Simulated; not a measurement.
# Se4Al2Cu2, r2SCAN: a self-consistent calculation at fixed positions

Program: an electronic-structure code (development build), plane waves with its own PAW datasets. The cell is a known structure type with other elements put in, then strained and with its atoms displaced. It was generated, and needn't be a real material.

## Input

Lengths are in Å, energies in eV and positions fractional. Keys for the starting density, mixing and convergence are left out.

```yaml
crystal:
  lattice:
    - [-0.013222, 5.456004, 0.031351]
    - [5.42535, -0.013222, 0.002309]
    - [2.703799, 2.690642, -5.319553]
  atoms:
    - { symbol: Se, position: [0.386195, 0.396356, 0.741659] }
    - { symbol: Se, position: [0.608704, 0.120169, 0.239619] }
    - { symbol: Se, position: [0.875552, 0.859885, 0.745583] }
    - { symbol: Se, position: [0.146907, 0.622081, 0.240105] }
    - { symbol: Al, position: [0.504481, 0.50283, 0.993654] }
    - { symbol: Al, position: [0.253799, 0.755052, 0.500152] }
    - { symbol: Cu, position: [0.994796, 0.992625, 0.002551] }
    - { symbol: Cu, position: [0.751886, 0.246651, 0.508781] }
kpoints:
  mp_grid: { grid: [4, 4, 4], shift: [0.5, 0.0, 0.0] }
magnetization:
  spin_polarized: false
scf:
  occupations: { method: fermi_dirac }
  lower_state_search: "off"
hamiltonian:
  pseudopotentials: { kind: paw }
  xc: r2scan
basis:
  ecutwfc: 500
```

## Result

- Free energy: -36261.1232 eV per cell, -4532.6404 eV per atom (its zero depends on the PAW datasets)
- Energy extrapolated to zero smearing: -36261.1232 eV per cell
- Valence electrons: 108
- k-points at the start of the run: 32
- Spin: not polarised

Electrons near each atom are the smooth valence density's integral over a sphere (radii in Å: Se 1.40, Al 1.40, Cu 1.40). The spheres may overlap, only waves up to 11 Å⁻¹ are summed, and the values aren't ionic charges.

| Atom | Electrons |
|---|---|
| Se 1 | 15.44 |
| Se 2 | 15.44 |
| Se 3 | 15.46 |
| Se 4 | 15.41 |
| Al 5 | 2.69 |
| Al 6 | 2.61 |
| Cu 7 | 18.71 |
| Cu 8 | 18.71 |

Long-wave Fourier components of the smooth valence density, as the integral over the cell of the density times exp(-iG·r), in electrons:

| h k l | d, Å | Re | Im |
|---|---|---|---|
| 0 0 1 | 5.336 | 0.69 | 0.76 |
| 1 0 0 | 4.881 | 12.7 | 14.5 |
| 0 1 0 | 4.838 | 13.8 | -12.3 |
| 1 0 1 | 4.835 | 11.5 | -13.4 |
| 0 1 1 | 4.835 | 14.2 | 13.8 |
| 1 -1 0 | 3.856 | 0.11 | 0.91 |
| 1 1 1 | 3.838 | -0.04 | 3.96 |
| 1 -1 -1 | 3.137 | 27.2 | -44.3 |
| 1 1 0 | 3.129 | 31.9 | 45.7 |
| 1 -1 1 | 3.115 | 29.7 | 42.8 |
| 1 1 2 | 3.103 | 34.1 | -44.9 |
| 1 0 -1 | 2.996 | 17.3 | -14.8 |
| 0 1 -1 | 2.976 | 15.0 | 17.0 |
| 0 1 2 | 2.974 | 14.2 | -15.4 |

This state isn't known to be the ground state.
